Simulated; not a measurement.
# Rh3BEu, PBE: a self-consistent calculation at fixed positions

Program: an electronic-structure code (development build), plane waves with its own PAW datasets. The cell is a known structure type with other elements put in, then strained and with its atoms displaced. It was generated, and needn't be a real material.

## Input

Lengths are in Å, energies in eV and positions fractional. Keys for the starting density, mixing and convergence are left out.

```yaml
crystal:
  lattice:
    - [4.13273, -0.010173, -0.003289]
    - [-0.010173, 4.355644, 0.084078]
    - [-0.003289, 0.084078, 4.383604]
  atoms:
    - { symbol: Rh, position: [0.010804, 0.52027, 0.559032] }
    - { symbol: Rh, position: [0.513681, 0.920905, 0.565045] }
    - { symbol: Rh, position: [0.480665, 0.448503, 0.035087] }
    - { symbol: B, position: [0.530955, 0.490732, 0.551663] }
    - { symbol: Eu, position: [0.008125, 0.015352, 0.969753] }
kpoints:
  mp_grid: { grid: [4, 4, 4], shift: [0.0, 0.0, 0.0] }
magnetization:
  spin_polarized: false
scf:
  occupations: { method: fermi_dirac }
  lower_state_search: "off"
hamiltonian:
  pseudopotentials: { kind: paw }
  xc: pbe
basis:
  ecutwfc: 420
```

## Result

- Free energy: -28126.4623 eV per cell, -5625.2925 eV per atom (its zero depends on the PAW datasets)
- Energy extrapolated to zero smearing: -28126.0216 eV per cell
- Valence electrons: 71
- k-points at the start of the run: 36
- Spin: not polarised

Electrons near each atom are the smooth valence density's integral over a sphere (radii in Å: Rh 1.40, B 1.15, Eu 1.40). The spheres may overlap, only waves up to 11 Å⁻¹ are summed, and the values aren't ionic charges.

| Atom | Electrons |
|---|---|
| Rh 1 | 16.51 |
| Rh 2 | 16.52 |
| Rh 3 | 16.31 |
| B 4 | 3.46 |
| Eu 5 | 14.92 |

Long-wave Fourier components of the smooth valence density, as its integral over the cell times exp(-iG·r), in electrons:

| h k l | d, Å | Re | Im |
|---|---|---|---|
| 0 0 1 | 4.381 | -1.42 | 10.4 |
| 0 1 0 | 4.353 | -3.93 | 2.55 |
| 1 0 0 | 4.133 | -2.84 | -1.59 |
| 0 1 1 | 3.149 | -1.04 | -6.95 |
| 0 1 -1 | 3.030 | 5.16 | -13.8 |
| 1 0 -1 | 3.008 | 0.48 | -5.56 |
| 1 -1 0 | 3.004 | 1.74 | 3.25 |
| 1 0 1 | 3.004 | -0.30 | 1.16 |
| 1 1 0 | 2.990 | 0.12 | 0.73 |
| 1 -1 -1 | 2.510 | 32.9 | 1.08 |
| 1 1 1 | 2.499 | 32.3 | -1.92 |
| 1 -1 1 | 2.446 | 27.8 | -11.3 |
| 1 1 -1 | 2.441 | 27.7 | 10.6 |
| 0 0 2 | 2.191 | 24.4 | -11.8 |

This state isn't known to be the ground state.
